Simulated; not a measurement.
# C2F2H2, a composed functional: a self-consistent calculation at fixed positions

Program: an electronic-structure code (development build), plane waves with its own PAW datasets. The system is an isolated atom, molecule or cluster in a periodic box.

## Input

Lengths are in Å, energies in eV and positions fractional. Keys for the starting density, mixing and convergence are left out.

```yaml
crystal:
  lattice:
    - [11.756944, 0.0, 0.0]
    - [0.0, 12.84697, 0.0]
    - [0.0, 0.0, 12.120653]
  atoms:
    - { symbol: C, position: [0.478303021, 0.467306726, 0.485370242] }
    - { symbol: C, position: [0.53159848, 0.544864985, 0.537214072] }
    - { symbol: F, position: [0.493117532, 0.376009913, 0.522266261] }
    - { symbol: F, position: [0.410871059, 0.489464057, 0.398541906] }
    - { symbol: H, position: [0.589128941, 0.535148736, 0.601458094] }
    - { symbol: H, position: [0.522394942, 0.623990087, 0.506356308] }
kpoints:
  mp_grid: { grid: [1, 1, 1], shift: [0, 0, 0] }
magnetization:
  spin_polarized: false
scf:
  occupations: { method: fixed }
hamiltonian:
  pseudopotentials: { kind: paw }
  xc: { preset: r2scan0, exx: 0.064 }
basis:
  ecutwfc: 500
```

## Result

- Free energy: -2152.2201 eV per cell, -358.7033 eV per atom (its zero depends on the PAW datasets)
- Valence electrons: 24
- k-points at the start of the run: 1
- Spin: not polarised

Electrons near each atom are the smooth valence density's integral over a sphere (radii in Å: C 1.06, F 0.96, H 0.66). The spheres may overlap, only waves up to 11 Å⁻¹ are summed, and the values aren't ionic charges.

| Atom | Electrons |
|---|---|
| C 1 | 5.59 |
| C 2 | 4.69 |
| F 3 | 6.95 |
| F 4 | 6.85 |
| H 5 | 0.93 |
| H 6 | 0.87 |

Long-wave Fourier components of the smooth valence density, as its integral over the cell times exp(-iG·r), in electrons:

| h k l | d, Å | Re | Im |
|---|---|---|---|
| 0 1 0 | 12.847 | -20.9 | -4.11 |
| 0 0 1 | 12.121 | -21.7 | -2.01 |
| 1 0 0 | 11.757 | -22.0 | -3.10 |
| 0 1 1 | 8.816 | 18.7 | 6.29 |
| 0 1 -1 | 8.816 | 18.8 | 1.67 |
| 1 1 0 | 8.673 | 18.2 | 7.05 |
| 1 -1 0 | 8.673 | 20.0 | -1.00 |
| 1 0 1 | 8.439 | 17.4 | 3.88 |
| 1 0 -1 | 8.439 | 22.6 | 0.99 |
| 1 1 1 | 7.053 | -13.8 | -7.99 |
| 1 1 -1 | 7.053 | -18.9 | -4.55 |
| 1 -1 1 | 7.053 | -15.5 | -0.23 |
| 1 -1 -1 | 7.053 | -20.6 | 3.31 |
| 0 2 0 | 6.423 | 13.6 | 5.58 |

This state isn't known to be the ground state.
